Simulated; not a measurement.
# Zr2Si2O8, BLYP: a self-consistent calculation at fixed positions

Program: an electronic-structure code (development build), plane waves with its own PAW datasets. The cell is strained, with displaced atoms. It was generated, and needn't be a real material.

## Input

Lengths are in Å, energies in eV and positions fractional. Keys for the starting density, mixing and convergence are left out.

```yaml
crystal:
  lattice:
    - [-0.002295, 4.69932, 0.011593]
    - [4.747314, -0.002295, -0.000925]
    - [2.373551, 2.335459, -5.250466]
  atoms:
    - { symbol: Zr, position: [0.469594, 0.476716, 0.015651] }
    - { symbol: Zr, position: [0.2567, 0.781066, 0.497037] }
    - { symbol: Si, position: [0.023358, 0.013474, 0.994283] }
    - { symbol: Si, position: [0.750639, 0.247005, 0.518081] }
    - { symbol: O, position: [0.28238, 0.320704, 0.806394] }
    - { symbol: O, position: [0.102081, 0.163664, 0.336268] }
    - { symbol: O, position: [0.930316, 0.836756, 0.822811] }
    - { symbol: O, position: [0.597313, 0.490775, 0.321323] }
    - { symbol: O, position: [0.480825, 0.930994, 0.683603] }
    - { symbol: O, position: [0.656972, 0.051846, 0.176929] }
    - { symbol: O, position: [0.829178, 0.412966, 0.681453] }
    - { symbol: O, position: [0.20819, 0.775516, 0.140406] }
kpoints:
  mp_grid: { grid: [4, 4, 4], shift: [0.5, 0.5, 0.0] }
magnetization:
  spin_polarized: false
scf:
  occupations: { method: fermi_dirac }
  lower_state_search: "off"
hamiltonian:
  pseudopotentials: { kind: paw }
  xc: blyp
basis:
  ecutwfc: 420
```

## Result

- Free energy: -14241.9797 eV per cell, -1186.8316 eV per atom (its zero depends on the PAW datasets)
- Energy extrapolated to zero smearing: -14241.9797 eV per cell
- Valence electrons: 80
- k-points at the start of the run: 32
- Spin: not polarised

Electrons near each atom are the smooth valence density's integral over a sphere (radii in Å: Zr 1.40, Si 1.40, O 0.95). The spheres may overlap, only waves up to 11 Å⁻¹ are summed, and the values aren't ionic charges.

| Atom | Electrons |
|---|---|
| Zr 1 | 10.20 |
| Zr 2 | 10.29 |
| Si 3 | 6.45 |
| Si 4 | 6.24 |
| O 5 | 5.94 |
| O 6 | 5.93 |
| O 7 | 5.84 |
| O 8 | 5.84 |
| O 9 | 5.91 |
| O 10 | 5.88 |
| O 11 | 5.90 |
| O 12 | 5.94 |

Long-wave Fourier components of the smooth valence density, as the integral over the cell of the density times exp(-iG·r), in electrons:

| h k l | d, Å | Re | Im |
|---|---|---|---|
| 0 0 1 | 5.256 | 0.51 | 0.62 |
| 0 1 1 | 4.327 | -4.02 | -2.87 |
| 0 1 0 | 4.326 | -0.37 | 2.59 |
| 1 0 0 | 4.298 | -7.00 | -7.57 |
| 1 0 1 | 4.282 | -4.69 | 4.37 |
| 1 -1 0 | 3.341 | 0.01 | -3.49 |
| 1 1 1 | 3.338 | -0.78 | 2.37 |
| 1 -1 -1 | 2.825 | 9.09 | 1.91 |
| 1 1 0 | 2.822 | 11.8 | -1.28 |
| 0 1 2 | 2.820 | 0.79 | 2.85 |
| 0 1 -1 | 2.819 | -1.86 | 0.39 |
| 1 0 -1 | 2.816 | -1.69 | -2.11 |
| 1 -1 1 | 2.815 | 12.9 | 0.21 |
| 1 1 2 | 2.814 | 13.7 | -0.22 |

This state isn't known to be the ground state.
